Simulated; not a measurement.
# SiCH3Br2, LDA: a self-consistent calculation at fixed positions

Program: an electronic-structure code (development build), plane waves with its own PAW datasets. The system is an isolated atom, molecule or cluster in a periodic box.

## Input

Lengths are in Å, energies in eV and positions fractional. Keys for the starting density, mixing and convergence are left out.

```yaml
crystal:
  lattice:
    - [13.177368, 0.0, 0.0]
    - [0.0, 12.278007, 0.0]
    - [0.0, 0.0, 13.059236]
  atoms:
    - { symbol: Si, position: [0.452938103, 0.431254682, 0.549313853], spin: 1.0 }
    - { symbol: C, position: [0.517680022, 0.546149301, 0.477550864], spin: 0.0 }
    - { symbol: H, position: [0.41041374, 0.47593633, 0.63175245], spin: 0.0 }
    - { symbol: H, position: [0.382672593, 0.384566552, 0.487288365], spin: 0.0 }
    - { symbol: Br, position: [0.591668818, 0.491661175, 0.36824755], spin: 0.0 }
    - { symbol: Br, position: [0.617327407, 0.615433448, 0.569203489], spin: 0.0 }
    - { symbol: H, position: [0.47359729, 0.611110045, 0.455769265], spin: 0.0 }
kpoints:
  mp_grid: { grid: [1, 1, 1], shift: [0.0, 0.0, 0.0] }
magnetization:
  spin_polarized: true
scf:
  occupations: { method: gaussian, width: 0.1543 }
hamiltonian:
  pseudopotentials: { kind: paw }
  xc: lda
basis:
  ecutwfc: 420
```

## Result

- Free energy: -6282.5459 eV per cell, -897.5066 eV per atom (its zero depends on the PAW datasets)
- Energy extrapolated to zero smearing: -6282.5459 eV per cell
- Valence electrons: 25
- k-points at the start of the run: 1
- Spin: collinear
- Total spin moment of the cell: about 1.0 μB

Electrons near each atom are the smooth valence density's integral over a sphere (radii in Å: Si 1.40, C 1.06, H 0.66, Br 1.40). The spheres may overlap, only waves up to 11 Å⁻¹ are summed, and the values aren't ionic charges. The spin moments are the program's own, from other spheres that don't overlap.

| Atom | Electrons | Spin moment, μB |
|---|---|---|
| Si 1 | 4.06 | 0.04 |
| C 2 | 4.24 | 0.00 |
| H 3 | 0.79 | 0.01 |
| H 4 | 0.78 | 0.01 |
| Br 5 | 6.27 | 0.00 |
| Br 6 | 6.15 | 0.00 |
| H 7 | 0.94 | 0.01 |

Long-wave Fourier components of the smooth valence density, as its integral over the cell times exp(-iG·r), in electrons:

| h k l | d, Å | Re | Im |
|---|---|---|---|
| 1 0 0 | 13.177 | -20.5 | 6.25 |
| 0 0 1 | 13.059 | -20.5 | -1.13 |
| 0 1 0 | 12.278 | -21.1 | 3.46 |
| 1 0 1 | 9.276 | 18.2 | -3.49 |
| 1 0 -1 | 9.276 | 15.5 | -5.81 |
| 1 1 0 | 8.983 | 13.8 | -7.60 |
| 1 -1 0 | 8.983 | 21.0 | -2.54 |
| 0 1 1 | 8.945 | 15.9 | -1.36 |
| 0 1 -1 | 8.945 | 18.3 | -4.87 |
| 1 1 1 | 7.401 | -12.0 | 3.05 |
| 1 1 -1 | 7.401 | -10.0 | 8.96 |
| 1 -1 1 | 7.401 | -19.9 | 1.13 |
| 1 -1 -1 | 7.401 | -14.9 | 1.62 |
| 2 0 0 | 6.589 | 10.2 | -8.25 |

This state isn't known to be the ground state.
